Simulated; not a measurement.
# Si2Ru3Sm, a composed functional: a self-consistent calculation at fixed positions

Program: an electronic-structure code (development build), plane waves with its own PAW datasets. The cell is a known structure type with other elements put in, at an estimated volume. It was generated, and needn't be a real material.

## Input

Lengths are in Å, energies in eV and positions fractional. Keys for the starting density, mixing and convergence are left out.

```yaml
crystal:
  lattice:
    - [5.962196, 0.0, 0.0]
    - [-2.981098, 5.163417, 0.0]
    - [0.0, 0.0, 3.227728]
  atoms:
    - { symbol: Si, position: [0.3333, 0.6667, 0.0] }
    - { symbol: Si, position: [0.6666, 0.3333, 0.0] }
    - { symbol: Ru, position: [0.5, 0.0, 0.5] }
    - { symbol: Ru, position: [0.5, 0.5, 0.5] }
    - { symbol: Ru, position: [0.0, 0.5, 0.5] }
    - { symbol: Sm, position: [0.0, 0.0, 0.0] }
kpoints:
  mp_grid: { grid: [2, 2, 4], shift: [0, 0, 0] }
magnetization:
  spin_polarized: false
scf:
  occupations: { method: fermi_dirac, width: 0.039 }
hamiltonian:
  pseudopotentials: { kind: paw }
  xc:
    exchange: pbe
    correlation: pbe
    exx: { coeff: 0.469, omega: 0.173 }
basis:
  ecutwfc: 420
```

## Result

The hybrid ran on the mesh above. Its free energy and density were then corrected to a 4×4×6 mesh, by adding the change that a PBE run showed between the two meshes.

- Free energy: -27167.0536 eV per cell, -4527.8423 eV per atom (its zero depends on the PAW datasets)
- Valence electrons: 72
- Spin: not polarised

Electrons near each atom are the smooth valence density's integral over a sphere (radii in Å: Si 1.40, Ru 1.40, Sm 1.40). The spheres may overlap, only waves up to 11 Å⁻¹ are summed, and the values aren't ionic charges.

| Atom | Electrons |
|---|---|
| Si 1 | 4.23 |
| Si 2 | 4.23 |
| Ru 3 | 15.50 |
| Ru 4 | 15.50 |
| Ru 5 | 15.50 |
| Sm 6 | 13.76 |

Long-wave Fourier components of the smooth valence density, as its integral over the cell times exp(-iG·r), in electrons:

| h k l | d, Å | Re | Im |
|---|---|---|---|
| 0 1 0 | 5.163 | -3.44 | 0.00 |
| 1 0 0 | 5.163 | -3.44 | 0.00 |
| 1 -1 0 | 5.163 | -3.44 | 0.00 |
| 0 0 1 | 3.228 | -18.9 | 0.00 |
| 1 1 0 | 2.981 | 0.95 | 0.00 |
| 1 -2 0 | 2.981 | 0.96 | 0.00 |
| 2 -1 0 | 2.981 | 0.95 | 0.00 |
| 0 1 1 | 2.737 | 16.1 | 0.00 |
| 0 1 -1 | 2.737 | 16.1 | 0.00 |
| 1 0 1 | 2.737 | 16.2 | 0.00 |
| 1 0 -1 | 2.737 | 16.2 | 0.00 |
| 1 -1 1 | 2.737 | 16.1 | 0.00 |
| 1 -1 -1 | 2.737 | 16.1 | 0.00 |
| 0 2 0 | 2.582 | 31.6 | 0.00 |

This state isn't known to be the ground state.
